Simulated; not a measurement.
# Ni2P2O6, PBE +U: a self-consistent calculation at fixed positions

Program: an electronic-structure code (development build), plane waves with its own PAW datasets. The cell is a known structure type with other elements put in, at an estimated volume. It was generated, and needn't be a real material.

## Input

Lengths are in Å, energies in eV and positions fractional. Keys for the starting density, mixing and convergence are left out.

```yaml
crystal:
  lattice:
    - [2.36191279, 4.09095074, 0.0]
    - [-2.36191279, 4.09095074, 0.0]
    - [0.0, -2.72730016, 4.51952928]
  atoms:
    - { symbol: Ni, position: [0.0, 0.0, 0.0], spin: 2.0 }
    - { symbol: Ni, position: [0.5, 0.5, 0.5], spin: 2.0 }
    - { symbol: P, position: [0.25, 0.25, 0.75] }
    - { symbol: P, position: [0.75, 0.75, 0.25] }
    - { symbol: O, position: [0.5396, 0.9604, 0.75] }
    - { symbol: O, position: [0.25, 0.5396, 0.75] }
    - { symbol: O, position: [0.9604, 0.25, 0.75] }
    - { symbol: O, position: [0.4604, 0.0396, 0.25] }
    - { symbol: O, position: [0.75, 0.4604, 0.25] }
    - { symbol: O, position: [0.0396, 0.75, 0.25] }
kpoints:
  mp_grid: { grid: [5, 5, 4], shift: [0.0, 0.0, 0.0] }
magnetization:
  spin_polarized: true
scf:
  occupations: { method: cold, width: 0.0697 }
hamiltonian:
  pseudopotentials: { kind: paw }
  xc: pbe
  hubbard:
    projectors: all-electron-ortho-atomic
    sites:
      - { species: Ni, l: d, u_eff: 2.89 }
      - { species: O, l: p, u_eff: 0.0 }
    v: [{ species: [Ni, O], l: [d, p], v: 0.6, r_cut: 2.437 }]
basis:
  ecutwfc: 420
```

## Result

- Free energy: -16583.9992 eV per cell, -1658.3999 eV per atom (its zero depends on the PAW datasets)
- Energy extrapolated to zero smearing: -16584.0008 eV per cell
- Valence electrons: 82
- k-points at the start of the run: 51 (the crystal's symmetry wasn't imposed)
- Spin: collinear
- Total spin moment of the cell: about 2.0 μB

Electrons near each atom are the smooth valence density's integral over a sphere (radii in Å: Ni 1.38, P 1.39, O 0.95). The spheres may overlap, only waves up to 11 Å⁻¹ are summed, and the values aren't ionic charges. The spin moments are the program's own, from other spheres that don't overlap.

| Atom | Electrons | Spin moment, μB |
|---|---|---|
| Ni 1 | 18.09 | 0.94 |
| Ni 2 | 18.09 | 0.94 |
| P 3 | 11.26 | 0.00 |
| P 4 | 11.26 | 0.00 |
| O 5 | 6.14 | 0.02 |
| O 6 | 6.14 | 0.02 |
| O 7 | 6.14 | 0.01 |
| O 8 | 6.14 | 0.02 |
| O 9 | 6.14 | 0.02 |
| O 10 | 6.14 | 0.01 |

Long-wave Fourier components of the smooth valence density, as its integral over the cell times exp(-iG·r), in electrons:

| h k l | d, Å | Re | Im |
|---|---|---|---|
| 1 0 0 | 3.917 | 0.03 | 0.00 |
| 1 1 -1 | 3.917 | -0.03 | 0.00 |
| 0 1 -1 | 3.503 | 19.9 | 0.00 |
| 1 0 -1 | 3.503 | 20.0 | 0.00 |
| 1 1 0 | 3.503 | 20.0 | 0.00 |
| 0 1 1 | 2.610 | 32.1 | 0.00 |
| 1 0 1 | 2.610 | 32.1 | 0.00 |
| 1 1 -2 | 2.610 | 32.1 | 0.00 |
| 1 -1 0 | 2.362 | 15.3 | 0.00 |
| 1 2 -1 | 2.362 | 15.3 | 0.00 |
| 2 1 -1 | 2.362 | 15.4 | 0.00 |
| 1 0 -2 | 2.260 | -0.11 | 0.00 |
| 1 1 1 | 2.260 | 0.11 | 0.00 |
| 0 0 2 | 2.260 | 0.14 | 0.00 |

This state isn't known to be the ground state.
